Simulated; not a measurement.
# Sr2MoFeO6, PBE +U: a self-consistent calculation at fixed positions

Program: an electronic-structure code (development build), plane waves with its own PAW datasets. The cell is strained, with displaced atoms. It was generated, and needn't be a real material.

## Input

Lengths are in Å, energies in eV and positions fractional. Keys for the starting density, mixing and convergence are left out.

```yaml
crystal:
  lattice:
    - [0.021146, 5.594938, -0.042671]
    - [5.669493, 0.021146, 0.204288]
    - [2.700382, 2.838316, -3.892577]
  atoms:
    - { symbol: Sr, position: [0.803794, 0.280826, 0.448442] }
    - { symbol: Sr, position: [0.242497, 0.734174, 0.532184] }
    - { symbol: Mo, position: [0.477803, 0.488275, 0.997862] }
    - { symbol: Fe, position: [0.02785, 0.976486, 0.019052] }
    - { symbol: O, position: [0.238938, 0.253279, 0.507969] }
    - { symbol: O, position: [0.730553, 0.728069, 0.515482] }
    - { symbol: O, position: [0.232137, 0.258688, 0.010521] }
    - { symbol: O, position: [0.256868, 0.737565, 0.01136] }
    - { symbol: O, position: [0.742438, 0.756753, 0.998824] }
    - { symbol: O, position: [0.73846, 0.255295, 0.017928] }
kpoints:
  mp_grid: { grid: [4, 4, 5], shift: [0.0, 0.5, 0.5] }
magnetization:
  spin_polarized: true
scf:
  occupations: { method: fermi_dirac }
hamiltonian:
  pseudopotentials: { kind: paw }
  xc: pbe
  hubbard:
    projectors: all-electron-ortho-atomic
    sites: [{ species: Mo, l: d, u: 1.49, j: 0.61 }]
basis:
  ecutwfc: 420
```

## Result

- Free energy: -19935.3914 eV per cell, -1993.5391 eV per atom (its zero depends on the PAW datasets)
- Energy extrapolated to zero smearing: -19935.3547 eV per cell
- Valence electrons: 86
- k-points at the start of the run: 40
- Spin: collinear
- Total spin moment of the cell: about 4.0 μB

Electrons near each atom are the smooth valence density's integral over a sphere (radii in Å: Sr 1.40, Mo 1.40, Fe 1.40, O 0.95). The spheres may overlap, only waves up to 11 Å⁻¹ are summed, and the values aren't ionic charges. The spin moments are the program's own, from other spheres that don't overlap.

| Atom | Electrons | Spin moment, μB |
|---|---|---|
| Sr 1 | 8.09 | 0.00 |
| Sr 2 | 8.04 | 0.00 |
| Mo 3 | 13.64 | -0.17 |
| Fe 4 | 16.03 | 3.34 |
| O 5 | 5.68 | 0.10 |
| O 6 | 5.74 | 0.09 |
| O 7 | 5.81 | 0.07 |
| O 8 | 5.81 | 0.11 |
| O 9 | 5.64 | 0.12 |
| O 10 | 5.66 | 0.05 |

Eigenvalues of the Hubbard occupation matrices (spin up; spin down):

- Mo 3 4d: 0.36 0.37 0.38 0.42 0.42; 0.39 0.40 0.47 0.50 0.53

Long-wave Fourier components of the smooth valence density, as the integral over the cell of the density times exp(-iG·r), in electrons:

| h k l | d, Å | Re | Im |
|---|---|---|---|
| 0 1 0 | 4.772 | -0.66 | 1.25 |
| 1 0 1 | 4.606 | 3.19 | -5.32 |
| 1 0 0 | 4.538 | 5.03 | -4.00 |
| 0 1 1 | 4.456 | 0.96 | -0.34 |
| 1 1 1 | 3.995 | 20.0 | 2.15 |
| 0 0 1 | 3.965 | 20.7 | -2.62 |
| 1 -1 0 | 3.962 | 19.7 | -0.42 |
| 1 -1 1 | 2.893 | 17.1 | -2.42 |
| 1 1 0 | 2.872 | 17.5 | -1.67 |
| 0 2 1 | 2.829 | 17.7 | 4.66 |
| 2 0 1 | 2.797 | 16.0 | -4.40 |
| 1 1 2 | 2.760 | 16.6 | -2.84 |
| 1 -1 -1 | 2.720 | 16.5 | -3.37 |
| 0 1 -1 | 2.465 | 7.23 | 2.07 |

This state isn't known to be the ground state.
